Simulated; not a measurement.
# PdCa, PBE with spin-orbit coupling: a self-consistent calculation at fixed positions

Program: an electronic-structure code (development build), plane waves with its own PAW datasets. The cell is a known structure type with other elements put in, then strained and with its atoms displaced. It was generated, and needn't be a real material.

## Input

Lengths are in Å, energies in eV and positions fractional. Keys for the starting density, mixing and convergence are left out.

```yaml
crystal:
  lattice:
    - [3.447124, -0.010514, 0.063822]
    - [-0.010514, 3.449048, -0.092128]
    - [0.063822, -0.092128, 3.359973]
  atoms:
    - { symbol: Pd, position: [0.481792, 0.519333, 0.526489] }
    - { symbol: Ca, position: [0.027936, 0.134512, 0.081867] }
kpoints:
  mp_grid: { grid: [5, 5, 5], shift: [0.5, 0.0, 0.5] }
magnetization:
  noncollinear: true
  spin_orbit: true
scf:
  occupations: { method: fermi_dirac }
hamiltonian:
  pseudopotentials: { kind: paw_fr }
  xc: pbe
basis:
  ecutwfc: 420
```

## Result

- Free energy: -8792.5727 eV per cell, -4396.2864 eV per atom (its zero depends on the PAW datasets)
- Energy extrapolated to zero smearing: -8792.5580 eV per cell
- Valence electrons: 28
- k-points at the start of the run: 63
- Spin: spinor wavefunctions, with every site's spin moment under 0.01 μB

Electrons near each atom are the smooth valence density's integral over a sphere (radii in Å: Pd 1.40, Ca 1.40). The spheres may overlap, only waves up to 11 Å⁻¹ are summed, and the values aren't ionic charges.

| Atom | Electrons |
|---|---|
| Pd 1 | 17.34 |
| Ca 2 | 8.74 |

Long-wave Fourier components of the smooth valence density, as its integral over the cell times exp(-iG·r), in electrons:

| h k l | d, Å | Re | Im |
|---|---|---|---|
| 1 0 0 | 3.445 | -6.67 | -2.58 |
| 0 1 0 | 3.445 | -8.65 | -3.17 |
| 0 0 1 | 3.355 | -7.16 | -0.94 |
| 0 1 -1 | 2.471 | 14.2 | -1.08 |
| 1 0 1 | 2.450 | 13.2 | -3.43 |
| 1 -1 0 | 2.442 | 13.0 | 5.11 |
| 1 1 0 | 2.431 | 11.9 | -3.96 |
| 1 0 -1 | 2.360 | 13.1 | 4.03 |
| 0 1 1 | 2.341 | 9.70 | -6.88 |
| 1 -1 1 | 2.038 | -3.89 | 0.05 |
| 1 1 -1 | 1.979 | -4.04 | -2.88 |
| 1 1 1 | 1.957 | -6.86 | -2.29 |
| 1 -1 -1 | 1.916 | -5.06 | 0.44 |
| 2 0 0 | 1.723 | 8.14 | 0.37 |

This state isn't known to be the ground state.
